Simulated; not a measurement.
# S8Sr4Sn2, a composed functional: a self-consistent calculation at fixed positions

Program: an electronic-structure code (development build), plane waves with its own PAW datasets. The cell is a known structure type with other elements put in, then strained and with its atoms displaced. It was generated, and needn't be a real material.

## Input

Lengths are in Å, energies in eV and positions fractional. Keys for the starting density, mixing and convergence are left out.

```yaml
crystal:
  lattice:
    - [-9.889406, 0.001436, 0.034855]
    - [-0.011823, -5.074836, 3.563991]
    - [-0.013295, 5.069082, 3.555804]
  atoms:
    - { symbol: S, position: [0.44759, 0.145489, 0.578311] }
    - { symbol: S, position: [0.56007, 0.578977, 0.16996] }
    - { symbol: S, position: [0.061849, 0.193242, 0.610838] }
    - { symbol: S, position: [0.944983, 0.558157, 0.151324] }
    - { symbol: Sr, position: [0.740071, 0.347153, 0.725377] }
    - { symbol: Sr, position: [0.241806, 0.738125, 0.348999] }
    - { symbol: S, position: [0.746071, 0.814418, 0.693662] }
    - { symbol: S, position: [0.23805, 0.676522, 0.828486] }
    - { symbol: Sn, position: [0.753208, 0.7749, 0.311475] }
    - { symbol: Sn, position: [0.258161, 0.302656, 0.765206] }
    - { symbol: S, position: [0.752145, 0.114074, 0.25332] }
    - { symbol: S, position: [0.25016, 0.227718, 0.096224] }
    - { symbol: Sr, position: [0.008481, 0.009715, 0.989263] }
    - { symbol: Sr, position: [0.498454, 0.988056, 0.966518] }
kpoints:
  mp_grid: { grid: [2, 3, 3], shift: [0.5, 0.5, 0.5] }
magnetization:
  spin_polarized: false
scf:
  occupations: { method: fermi_dirac, width: 0.0628 }
  lower_state_search: "off"
hamiltonian:
  pseudopotentials: { kind: paw }
  xc: { exchange: r2scan, correlation: pbesol }
basis:
  ecutwfc: 500
```

## Result

- Free energy: -33633.4194 eV per cell, -2402.3871 eV per atom (its zero depends on the PAW datasets)
- Energy extrapolated to zero smearing: -33633.4194 eV per cell
- Valence electrons: 116
- k-points at the start of the run: 9
- Spin: not polarised

Electrons near each atom are the smooth valence density's integral over a sphere (radii in Å: S 1.32, Sr 1.40, Sn 1.40). The spheres may overlap, only waves up to 11 Å⁻¹ are summed, and the values aren't ionic charges.

| Atom | Electrons |
|---|---|
| S 1 | 5.52 |
| S 2 | 5.45 |
| S 3 | 5.57 |
| S 4 | 5.42 |
| Sr 5 | 7.99 |
| Sr 6 | 7.95 |
| S 7 | 5.52 |
| S 8 | 5.57 |
| Sn 9 | 12.69 |
| Sn 10 | 12.95 |
| S 11 | 5.57 |
| S 12 | 5.62 |
| Sr 13 | 8.04 |
| Sr 14 | 8.02 |

Long-wave Fourier components of the smooth valence density, as its integral over the cell times exp(-iG·r), in electrons:

| h k l | d, Å | Re | Im |
|---|---|---|---|
| 1 0 0 | 9.889 | -0.19 | -0.49 |
| 0 1 0 | 5.832 | 8.28 | -1.70 |
| 0 0 1 | 5.823 | 7.99 | 2.62 |
| 0 1 -1 | 5.072 | -21.8 | -1.60 |
| 1 1 0 | 5.036 | -15.6 | 3.17 |
| 1 0 1 | 5.031 | 15.9 | -7.41 |
| 1 -1 0 | 5.011 | 13.2 | 3.90 |
| 1 0 -1 | 5.005 | -13.8 | -4.49 |
| 2 0 0 | 4.945 | -26.1 | -2.06 |
| 1 -1 1 | 4.514 | 1.78 | 0.48 |
| 1 1 -1 | 4.513 | -0.31 | 0.48 |
| 2 1 0 | 3.782 | 12.3 | -3.93 |
| 2 0 1 | 3.780 | 14.0 | -2.65 |
| 2 -1 0 | 3.761 | 10.4 | 4.84 |

This state isn't known to be the ground state.
